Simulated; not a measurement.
# N4Sr4, PBE: a self-consistent calculation at fixed positions

Program: an electronic-structure code (development build), plane waves with its own PAW datasets. The cell matches entry 1534681 of the Crystallography Open Database, at 1.049 times its volume per atom.

## Input

Lengths are in Å, energies in eV and positions fractional. Keys for the starting density, mixing and convergence are left out.

```yaml
crystal:
  lattice:
    - [0.0, 3.87093, 0.0]
    - [6.838345, -1.935465, 0.0]
    - [0.561273, 0.0, -6.807933]
  atoms:
    - { symbol: "N", position: [0.0221, 0.0442, 0.9167] }
    - { symbol: "N", position: [0.9779, 0.9558, 0.0833] }
    - { symbol: Sr, position: [0.3559, 0.7118, 0.908] }
    - { symbol: Sr, position: [0.6441, 0.2882, 0.092] }
    - { symbol: "N", position: [0.2441, 0.4882, 0.2514] }
    - { symbol: "N", position: [0.7559, 0.5118, 0.7486] }
    - { symbol: Sr, position: [0.154, 0.308, 0.6074] }
    - { symbol: Sr, position: [0.846, 0.692, 0.3926] }
kpoints:
  mp_grid: { grid: [5, 3, 3], shift: [0.5, 0.0, 0.5] }
magnetization:
  spin_polarized: false
scf:
  occupations: { method: fermi_dirac }
  lower_state_search: "off"
hamiltonian:
  pseudopotentials: { kind: paw }
  xc: pbe
basis:
  ecutwfc: 420
```

## Result

- Free energy: -15716.9868 eV per cell, -1964.6233 eV per atom (its zero depends on the PAW datasets)
- Energy extrapolated to zero smearing: -15716.9173 eV per cell
- Valence electrons: 60
- k-points at the start of the run: 23
- Spin: not polarised

Electrons near each atom are the smooth valence density's integral over a sphere (radii in Å: N 1.02, Sr 1.40). The spheres may overlap, only waves up to 11 Å⁻¹ are summed, and the values aren't ionic charges.

| Atom | Electrons |
|---|---|
| N 1 | 5.26 |
| N 2 | 5.26 |
| Sr 3 | 8.10 |
| Sr 4 | 8.10 |
| N 5 | 4.65 |
| N 6 | 4.65 |
| Sr 7 | 8.13 |
| Sr 8 | 8.13 |

Long-wave Fourier components of the smooth valence density, as its integral over the cell times exp(-iG·r), in electrons:

| h k l | d, Å | Re | Im |
|---|---|---|---|
| 0 1 0 | 6.815 | -10.8 | 0.00 |
| 0 0 1 | 6.808 | 8.92 | 0.00 |
| 0 1 1 | 5.027 | 9.80 | 0.00 |
| 0 1 -1 | 4.630 | 6.94 | 0.00 |
| 1 0 0 | 3.724 | 7.42 | 0.00 |
| 1 -1 0 | 3.724 | 7.42 | 0.00 |
| 0 2 0 | 3.408 | -3.50 | 0.00 |
| 0 0 2 | 3.404 | 2.07 | 0.00 |
| 1 0 1 | 3.298 | -1.33 | 0.00 |
| 1 -1 -1 | 3.298 | -1.33 | 0.00 |
| 1 0 -1 | 3.236 | -6.31 | 0.00 |
| 1 -1 1 | 3.236 | -6.31 | 0.00 |
| 0 2 1 | 3.153 | 4.73 | 0.00 |
| 0 1 2 | 3.151 | -7.31 | 0.00 |

This state isn't known to be the ground state.
